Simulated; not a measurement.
# YSi2Ru2, PBE: a self-consistent calculation at fixed positions

Program: an electronic-structure code (development build), plane waves with its own PAW datasets. The cell is a slab in vacuum. It was generated, and needn't be a real material.

## Input

Lengths are in Å, energies in eV and positions fractional. Keys for the starting density, mixing and convergence are left out.

```yaml
crystal:
  lattice:
    - [4.173784, 0.0, 0.0]
    - [2.067395, -5.18598, 0.0]
    - [0.0, 0.0, 19.57394462]
  atoms:
    - { symbol: "Y", position: [0.8993, 0.305371, 0.56574926], spin: 0.0 }
    - { symbol: Si, position: [0.302916, 0.313823, 0.43425074], spin: 0.0 }
    - { symbol: Si, position: [0.465303, 0.88744, 0.50651681], spin: 0.0 }
    - { symbol: Ru, position: [0.7453, 0.554259, 0.43968456], spin: 2.0 }
    - { symbol: Ru, position: [0.154894, 0.703284, 0.52162494], spin: 2.0 }
kpoints:
  mp_grid: { grid: [5, 4, 1], shift: [0.5, 0.5, 0.0] }
magnetization:
  spin_polarized: true
scf:
  occupations: { method: fermi_dirac }
hamiltonian:
  pseudopotentials: { kind: paw }
  xc: pbe
efield:
  axis: 3
  dipole_correction: true
basis:
  ecutwfc: 420
```

## Result

- Free energy: -16874.0322 eV per cell, -3374.8064 eV per atom (its zero depends on the PAW datasets)
- Energy extrapolated to zero smearing: -16873.9597 eV per cell
- Valence electrons: 51
- k-points at the start of the run: 10
- Spin: collinear, with every site's spin moment under 0.01 μB

Electrons near each atom are the smooth valence density's integral over a sphere (radii in Å: Y 1.40, Si 1.40, Ru 1.40). The spheres may overlap, only waves up to 11 Å⁻¹ are summed, and the values aren't ionic charges.

| Atom | Electrons |
|---|---|
| Y 1 | 8.85 |
| Si 2 | 3.40 |
| Si 3 | 4.54 |
| Ru 4 | 15.38 |
| Ru 5 | 15.48 |

Long-wave Fourier components of the smooth valence density, as its integral over the cell times exp(-iG·r), in electrons:

| h k l | d, Å | Re | Im |
|---|---|---|---|
| 0 0 1 | 19.574 | -47.6 | -0.84 |
| 0 0 2 | 9.787 | 38.5 | 1.32 |
| 0 0 3 | 6.525 | -26.3 | -1.18 |
| 0 1 0 | 5.186 | -18.2 | 9.15 |
| 0 1 1 | 5.013 | 18.5 | -5.96 |
| 0 1 -1 | 5.013 | 15.1 | -12.9 |
| 0 0 4 | 4.894 | 13.8 | 0.34 |
| 0 1 2 | 4.582 | -15.9 | 3.91 |
| 0 1 -2 | 4.582 | -10.0 | 16.2 |
| 0 1 3 | 4.060 | 10.9 | -3.12 |
| 0 1 -3 | 4.060 | 4.37 | -18.2 |
| 0 0 5 | 3.915 | -3.42 | 1.03 |
| 1 0 0 | 3.877 | 9.28 | 3.67 |
| 1 1 0 | 3.867 | 3.33 | -8.66 |

This state isn't known to be the ground state.
